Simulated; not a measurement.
# CaCr2Ge2, r2SCAN: a self-consistent calculation at fixed positions

Program: an electronic-structure code (development build), plane waves with its own PAW datasets. The cell is a known structure type with other elements put in, then strained and with its atoms displaced. It was generated, and needn't be a real material.

## Input

Lengths are in Å, energies in eV and positions fractional. Keys for the starting density, mixing and convergence are left out.

```yaml
crystal:
  lattice:
    - [4.172647, -0.031214, 0.002886]
    - [-2.113356, 3.588956, -0.004655]
    - [0.00496, -0.006374, 7.018895]
  atoms:
    - { symbol: Ca, position: [0.983377, 0.029703, 0.9788] }
    - { symbol: Cr, position: [0.309256, 0.656357, 0.63131] }
    - { symbol: Cr, position: [0.69601, 0.347248, 0.369864] }
    - { symbol: Ge, position: [0.330274, 0.682589, 0.248584] }
    - { symbol: Ge, position: [0.655404, 0.334981, 0.733802] }
kpoints:
  mp_grid: { grid: [5, 5, 3], shift: [0.0, 0.5, 0.5] }
magnetization:
  spin_polarized: false
scf:
  occupations: { method: fermi_dirac }
  lower_state_search: "off"
hamiltonian:
  pseudopotentials: { kind: paw }
  xc: r2scan
basis:
  ecutwfc: 500
```

## Result

- Free energy: -17190.8098 eV per cell, -3438.1620 eV per atom (its zero depends on the PAW datasets)
- Energy extrapolated to zero smearing: -17190.7022 eV per cell
- Valence electrons: 66
- k-points at the start of the run: 38
- Spin: not polarised

Electrons near each atom are the smooth valence density's integral over a sphere (radii in Å: Ca 1.40, Cr 1.40, Ge 1.40). The spheres may overlap, only waves up to 11 Å⁻¹ are summed, and the values aren't ionic charges.

| Atom | Electrons |
|---|---|
| Ca 1 | 8.47 |
| Cr 2 | 13.21 |
| Cr 3 | 13.17 |
| Ge 4 | 13.14 |
| Ge 5 | 13.26 |

Long-wave Fourier components of the smooth valence density, as its integral over the cell times exp(-iG·r), in electrons:

| h k l | d, Å | Re | Im |
|---|---|---|---|
| 0 0 1 | 7.019 | -10.1 | 1.16 |
| 1 -1 0 | 3.627 | -16.9 | 0.82 |
| 1 0 0 | 3.580 | -11.9 | 0.29 |
| 0 1 0 | 3.573 | -15.2 | -0.53 |
| 0 0 2 | 3.509 | -16.3 | -0.64 |
| 1 -1 1 | 3.225 | 19.0 | 5.24 |
| 1 -1 -1 | 3.219 | 8.39 | 0.16 |
| 1 0 1 | 3.189 | 7.05 | -0.66 |
| 1 0 -1 | 3.189 | 14.7 | -0.22 |
| 0 1 -1 | 3.187 | 7.45 | -0.06 |
| 0 1 1 | 3.182 | 19.8 | -0.26 |
| 1 -1 2 | 2.525 | 25.4 | 3.90 |
| 1 -1 -2 | 2.519 | 2.50 | -0.01 |
| 1 0 2 | 2.506 | -0.08 | 3.70 |

This state isn't known to be the ground state.
